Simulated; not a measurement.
# Al4H12NiF6Pt, r2SCAN: a self-consistent calculation at fixed positions

Program: an electronic-structure code (development build), plane waves with its own PAW datasets. The cell is a stack of two films. It was generated, and needn't be a real material.

## Input

Lengths are in Å, energies in eV and positions fractional. Keys for the starting density, mixing and convergence are left out.

```yaml
crystal:
  lattice:
    - [4.619872, 0.015595, -0.010976]
    - [-2.323924, -4.066697, 0.00361]
    - [-0.028587, 0.005452, 11.996916]
  atoms:
    - { symbol: Al, position: [0.975061, 0.518393, 0.248916] }
    - { symbol: Al, position: [0.314065, 0.249279, 0.544929] }
    - { symbol: Al, position: [0.325284, 0.170172, 0.114245] }
    - { symbol: Al, position: [0.67164, 0.906985, 0.39552] }
    - { symbol: H, position: [0.674191, 0.400327, 0.154566] }
    - { symbol: H, position: [0.124631, 0.118976, 0.429936] }
    - { symbol: H, position: [0.221773, 0.375078, 0.216505] }
    - { symbol: H, position: [0.509212, 0.074719, 0.507106] }
    - { symbol: H, position: [0.345345, 0.56937, 0.054367] }
    - { symbol: H, position: [0.693849, 0.209071, 0.333486] }
    - { symbol: H, position: [0.878315, 0.973817, 0.07134] }
    - { symbol: H, position: [0.19611, 0.66715, 0.365075] }
    - { symbol: H, position: [0.374387, 0.037676, 0.016459] }
    - { symbol: H, position: [0.811856, 0.797966, 0.282822] }
    - { symbol: H, position: [0.251318, 0.914288, 0.199366] }
    - { symbol: H, position: [0.6773, 0.597854, 0.478473] }
    - { symbol: Ni, position: [0.666115, 0.116301, 0.742125], spin: 2.0 }
    - { symbol: F, position: [0.375029, 0.767766, 0.828857] }
    - { symbol: F, position: [0.667826, 0.4386, 0.835484] }
    - { symbol: F, position: [0.995175, 0.157594, 0.84225] }
    - { symbol: F, position: [0.953136, 0.427985, 0.63438] }
    - { symbol: F, position: [0.755064, 0.792711, 0.632028] }
    - { symbol: F, position: [0.323997, 0.014262, 0.645935] }
    - { symbol: Pt, position: [0.311815, 0.370926, 0.946717] }
kpoints:
  mp_grid: { grid: [5, 5, 2], shift: [0.0, 0.5, 0.0] }
magnetization:
  spin_polarized: true
scf:
  occupations: { method: fermi_dirac }
hamiltonian:
  pseudopotentials: { kind: paw }
  xc: r2scan
basis:
  ecutwfc: 500
```

## Result

- Free energy: -25585.1065 eV per cell, -1066.0461 eV per atom (its zero depends on the PAW datasets)
- Energy extrapolated to zero smearing: -25585.0236 eV per cell
- Valence electrons: 102
- k-points at the start of the run: 26
- Spin: collinear
- Total spin moment of the cell: about 0.8 μB

Electrons near each atom are the smooth valence density's integral over a sphere (radii in Å: Al 1.40, H 0.66, Ni 1.38, F 0.96, Pt 1.40). The spheres may overlap, only waves up to 11 Å⁻¹ are summed, and the values aren't ionic charges. The spin moments are the program's own, from other spheres that don't overlap.

| Atom | Electrons | Spin moment, μB |
|---|---|---|
| Al 1 | 2.50 | 0.00 |
| Al 2 | 3.12 | 0.00 |
| Al 3 | 3.38 | 0.00 |
| Al 4 | 2.34 | 0.00 |
| H 5 | 0.83 | 0.00 |
| H 6 | 0.75 | 0.00 |
| H 7 | 0.76 | 0.00 |
| H 8 | 0.75 | 0.00 |
| H 9 | 0.75 | 0.00 |
| H 10 | 0.79 | 0.00 |
| H 11 | 0.57 | -0.08 |
| H 12 | 0.72 | 0.00 |
| H 13 | 0.74 | -0.02 |
| H 14 | 0.73 | 0.00 |
| H 15 | 0.81 | 0.00 |
| H 16 | 0.68 | -0.01 |
| Ni 17 | 18.43 | 1.37 |
| F 18 | 6.72 | -0.01 |
| F 19 | 6.75 | -0.04 |
| F 20 | 6.88 | -0.06 |
| F 21 | 6.69 | 0.02 |
| F 22 | 6.67 | 0.02 |
| F 23 | 6.87 | 0.03 |
| Pt 24 | 17.48 | -0.22 |

Long-wave Fourier components of the smooth valence density, as its integral over the cell times exp(-iG·r), in electrons:

| h k l | d, Å | Re | Im |
|---|---|---|---|
| 0 0 1 | 11.997 | 9.59 | 44.9 |
| 0 0 2 | 5.998 | -15.0 | 4.48 |
| 0 1 0 | 4.059 | 4.04 | -19.5 |
| 1 -1 0 | 4.027 | -4.13 | 7.28 |
| 1 0 0 | 4.003 | -11.7 | 3.10 |
| 0 0 3 | 3.999 | 5.56 | 4.86 |
| 0 1 -1 | 3.846 | -22.8 | -20.1 |
| 0 1 1 | 3.844 | 0.65 | -2.74 |
| 1 -1 -1 | 3.822 | 19.5 | 19.5 |
| 1 -1 1 | 3.813 | 6.91 | -5.22 |
| 1 0 -1 | 3.803 | 4.82 | -5.92 |
| 1 0 1 | 3.792 | -17.8 | -23.2 |
| 0 1 -2 | 3.363 | -21.7 | 10.1 |
| 0 1 2 | 3.360 | -8.06 | -7.47 |

This state isn't known to be the ground state.
